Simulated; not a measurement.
# C3LaPd, LDA: a self-consistent calculation at fixed positions

Program: an electronic-structure code (development build), plane waves with its own PAW datasets. The cell is a known structure type with other elements put in, at an estimated volume. It was generated, and needn't be a real material.

## Input

Lengths are in Å, energies in eV and positions fractional. Keys for the starting density, mixing and convergence are left out.

```yaml
crystal:
  lattice:
    - [3.94742998, 0.0, 0.0]
    - [0.0, 3.94742998, 0.0]
    - [0.0, 0.0, 3.94742998]
  atoms:
    - { symbol: C, position: [0.5, 0.5, 0.0] }
    - { symbol: C, position: [0.0, 0.5, 0.5] }
    - { symbol: C, position: [0.5, 0.0, 0.5] }
    - { symbol: La, position: [0.0, 0.0, 0.0] }
    - { symbol: Pd, position: [0.5, 0.5, 0.5] }
kpoints:
  mp_grid: { grid: [5, 5, 5], shift: [0.0, 0.0, 0.0] }
magnetization:
  spin_polarized: false
scf:
  occupations: { method: fermi_dirac }
  lower_state_search: "off"
hamiltonian:
  pseudopotentials: { kind: paw }
  xc: lda
basis:
  ecutwfc: 420
```

## Result

- Free energy: -13641.8696 eV per cell, -2728.3739 eV per atom (its zero depends on the PAW datasets)
- Energy extrapolated to zero smearing: -13641.7884 eV per cell
- Valence electrons: 41
- k-points at the start of the run: 10
- Spin: not polarised

Electrons near each atom are the smooth valence density's integral over a sphere (radii in Å: C 1.06, La 1.40, Pd 1.40). The spheres may overlap, only waves up to 11 Å⁻¹ are summed, and the values aren't ionic charges.

| Atom | Electrons |
|---|---|
| C 1 | 3.69 |
| C 2 | 3.69 |
| C 3 | 3.69 |
| La 4 | 8.32 |
| Pd 5 | 18.53 |

Long-wave Fourier components of the smooth valence density, as its integral over the cell times exp(-iG·r), in electrons:

| h k l | d, Å | Re | Im |
|---|---|---|---|
| 0 0 1 | 3.947 | -10.6 | 0.00 |
| 0 1 0 | 3.947 | -10.6 | 0.00 |
| 1 0 0 | 3.947 | -10.6 | 0.00 |
| 0 1 1 | 2.791 | 12.2 | 0.00 |
| 0 1 -1 | 2.791 | 12.2 | 0.00 |
| 1 0 1 | 2.791 | 12.2 | 0.00 |
| 1 0 -1 | 2.791 | 12.2 | 0.00 |
| 1 1 0 | 2.791 | 12.2 | 0.00 |
| 1 -1 0 | 2.791 | 12.2 | 0.00 |
| 1 1 1 | 2.279 | -1.98 | 0.00 |
| 1 1 -1 | 2.279 | -1.98 | 0.00 |
| 1 -1 1 | 2.279 | -1.98 | 0.00 |
| 1 -1 -1 | 2.279 | -1.98 | 0.00 |
| 0 0 2 | 1.974 | 11.8 | 0.00 |

This state isn't known to be the ground state.
